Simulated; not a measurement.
# Zr4Y4O8, a composed functional: a self-consistent calculation at fixed positions

Program: an electronic-structure code (development build), plane waves with its own PAW datasets. The cell is a known structure type with other elements put in, at an estimated volume. It was generated, and needn't be a real material.

## Input

Lengths are in Å, energies in eV and positions fractional. Keys for the starting density, mixing and convergence are left out.

```yaml
crystal:
  lattice:
    - [6.259193, 0.0, 0.0]
    - [0.0, 6.325671, 0.0]
    - [-3.059733, 0.0, 5.565629]
  atoms:
    - { symbol: Zr, position: [0.25, 0.625, 0.0] }
    - { symbol: Zr, position: [0.75, 0.125, 0.5] }
    - { symbol: Zr, position: [0.75, 0.375, 0.0] }
    - { symbol: Zr, position: [0.25, 0.875, 0.5] }
    - { symbol: "Y", position: [0.25, 0.125, 0.0] }
    - { symbol: "Y", position: [0.75, 0.625, 0.5] }
    - { symbol: "Y", position: [0.75, 0.875, 0.0] }
    - { symbol: "Y", position: [0.25, 0.375, 0.5] }
    - { symbol: O, position: [0.0, 0.15, 0.2] }
    - { symbol: O, position: [0.0, 0.65, 0.3] }
    - { symbol: O, position: [0.0, 0.85, 0.8] }
    - { symbol: O, position: [0.0, 0.35, 0.7] }
    - { symbol: O, position: [0.45, 0.1, 0.75] }
    - { symbol: O, position: [0.55, 0.6, 0.75] }
    - { symbol: O, position: [0.55, 0.9, 0.25] }
    - { symbol: O, position: [0.45, 0.4, 0.25] }
kpoints:
  mp_grid: { grid: [4, 3, 3], shift: [0.0, 0.0, 0.0] }
magnetization:
  spin_polarized: false
scf:
  occupations: { method: methfessel_paxton, width: 0.2211 }
  lower_state_search: "off"
hamiltonian:
  pseudopotentials: { kind: paw }
  xc: { exchange: slater, correlation: vwn5 }
basis:
  ecutwfc: 420
```

## Result

- Free energy: -35758.8417 eV per cell, -2234.9276 eV per atom (its zero depends on the PAW datasets)
- Energy extrapolated to zero smearing: -35758.8357 eV per cell
- Valence electrons: 140
- k-points at the start of the run: 14
- Spin: not polarised

Electrons near each atom are the smooth valence density's integral over a sphere (radii in Å: Zr 1.40, Y 1.40, O 0.95). The spheres may overlap, only waves up to 11 Å⁻¹ are summed, and the values aren't ionic charges.

| Atom | Electrons |
|---|---|
| Zr 1 | 10.37 |
| Zr 2 | 10.37 |
| Zr 3 | 10.37 |
| Zr 4 | 10.37 |
| Y 5 | 9.21 |
| Y 6 | 9.21 |
| Y 7 | 9.21 |
| Y 8 | 9.21 |
| O 9 | 5.72 |
| O 10 | 5.72 |
| O 11 | 5.72 |
| O 12 | 5.72 |
| O 13 | 5.71 |
| O 14 | 5.71 |
| O 15 | 5.71 |
| O 16 | 5.71 |

Long-wave Fourier components of the smooth valence density, as its integral over the cell times exp(-iG·r), in electrons:

| h k l | d, Å | Re | Im |
|---|---|---|---|
| 1 0 0 | 5.485 | 1.10 | 0.00 |
| 0 1 1 | 4.178 | 1.28 | 0.00 |
| 0 1 -1 | 4.178 | 1.28 | 0.00 |
| 1 1 0 | 4.144 | -1.28 | 0.00 |
| 1 -1 0 | 4.144 | 1.28 | 0.00 |
| 1 1 -1 | 4.119 | -1.40 | 0.00 |
| 1 -1 -1 | 4.119 | -1.40 | 0.00 |
| 1 0 -2 | 3.174 | 2.69 | 0.00 |
| 1 1 1 | 2.862 | 7.43 | 0.00 |
| 1 -1 1 | 2.862 | 7.43 | 0.00 |
| 1 1 -2 | 2.837 | 12.9 | 0.00 |
| 1 -1 -2 | 2.837 | -12.9 | 0.00 |
| 2 1 -1 | 2.805 | 12.7 | 0.00 |
| 2 -1 -1 | 2.805 | 12.7 | 0.00 |

This state isn't known to be the ground state.
